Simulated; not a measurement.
# K4P4Na2In2, a composed functional: a self-consistent calculation at fixed positions

Program: an electronic-structure code (development build), plane waves with its own PAW datasets. The cell is disordered. It was generated, and needn't be a real material.

## Input

Lengths are in Å, energies in eV and positions fractional. Keys for the starting density, mixing and convergence are left out.

```yaml
crystal:
  lattice:
    - [6.681701, -0.855202, -0.897471]
    - [1.033654, 6.152534, -0.367543]
    - [0.025459, -0.461187, 8.288879]
  atoms:
    - { symbol: K, position: [0.05435, 0.450117, 0.017349] }
    - { symbol: K, position: [0.025721, 0.409739, 0.441872] }
    - { symbol: K, position: [0.761614, 0.045289, 0.769585] }
    - { symbol: K, position: [0.226046, 0.963994, 0.187845] }
    - { symbol: P, position: [0.494681, 0.719607, 0.971275] }
    - { symbol: P, position: [0.809432, 0.86399, 0.081539] }
    - { symbol: P, position: [0.390324, 0.665475, 0.469694] }
    - { symbol: P, position: [0.751783, 0.561969, 0.741859] }
    - { symbol: Na, position: [0.573968, 0.23269, 0.417922] }
    - { symbol: Na, position: [0.380919, 0.388216, 0.741826] }
    - { symbol: In, position: [0.098118, 0.922695, 0.543643] }
    - { symbol: In, position: [0.647842, 0.648466, 0.269636] }
kpoints:
  mp_grid: { grid: [3, 3, 3], shift: [0.0, 0.0, 0.0] }
magnetization:
  spin_polarized: false
scf:
  occupations: { method: gaussian, width: 0.1262 }
  lower_state_search: "off"
hamiltonian:
  pseudopotentials: { kind: paw }
  xc: { exchange: slater, correlation: pbe }
basis:
  ecutwfc: 420
```

## Result

- Free energy: -22455.8963 eV per cell, -1871.3247 eV per atom (its zero depends on the PAW datasets)
- Energy extrapolated to zero smearing: -22455.8687 eV per cell
- Valence electrons: 100
- k-points at the start of the run: 14
- Spin: not polarised

Electrons near each atom are the smooth valence density's integral over a sphere (radii in Å: K 1.40, P 1.39, Na 1.40, In 1.40). The spheres may overlap, only waves up to 11 Å⁻¹ are summed, and the values aren't ionic charges.

| Atom | Electrons |
|---|---|
| K 1 | 7.87 |
| K 2 | 7.92 |
| K 3 | 7.91 |
| K 4 | 7.91 |
| P 5 | 4.25 |
| P 6 | 4.30 |
| P 7 | 4.27 |
| P 8 | 4.05 |
| Na 9 | 8.27 |
| Na 10 | 8.33 |
| In 11 | 11.42 |
| In 12 | 11.56 |

Long-wave Fourier components of the smooth valence density, as its integral over the cell times exp(-iG·r), in electrons:

| h k l | d, Å | Re | Im |
|---|---|---|---|
| 0 0 1 | 8.191 | -12.6 | -5.26 |
| 1 0 0 | 6.741 | -0.05 | 2.32 |
| 0 1 0 | 6.206 | -4.97 | 6.15 |
| 1 0 -1 | 5.534 | -0.77 | 2.16 |
| 0 1 -1 | 5.226 | -13.0 | 4.32 |
| 1 0 1 | 4.929 | 0.54 | 5.63 |
| 0 1 1 | 4.708 | 6.84 | 6.88 |
| 1 1 0 | 4.643 | 3.92 | -3.03 |
| 1 -1 0 | 4.492 | 9.81 | -2.21 |
| 1 1 -1 | 4.353 | 6.41 | -9.24 |
| 0 0 2 | 4.096 | -0.40 | 2.24 |
| 1 -1 1 | 3.939 | -7.94 | 14.8 |
| 1 -1 -1 | 3.939 | 7.72 | 9.81 |
| 1 1 1 | 3.785 | -32.6 | 3.87 |

This state isn't known to be the ground state.
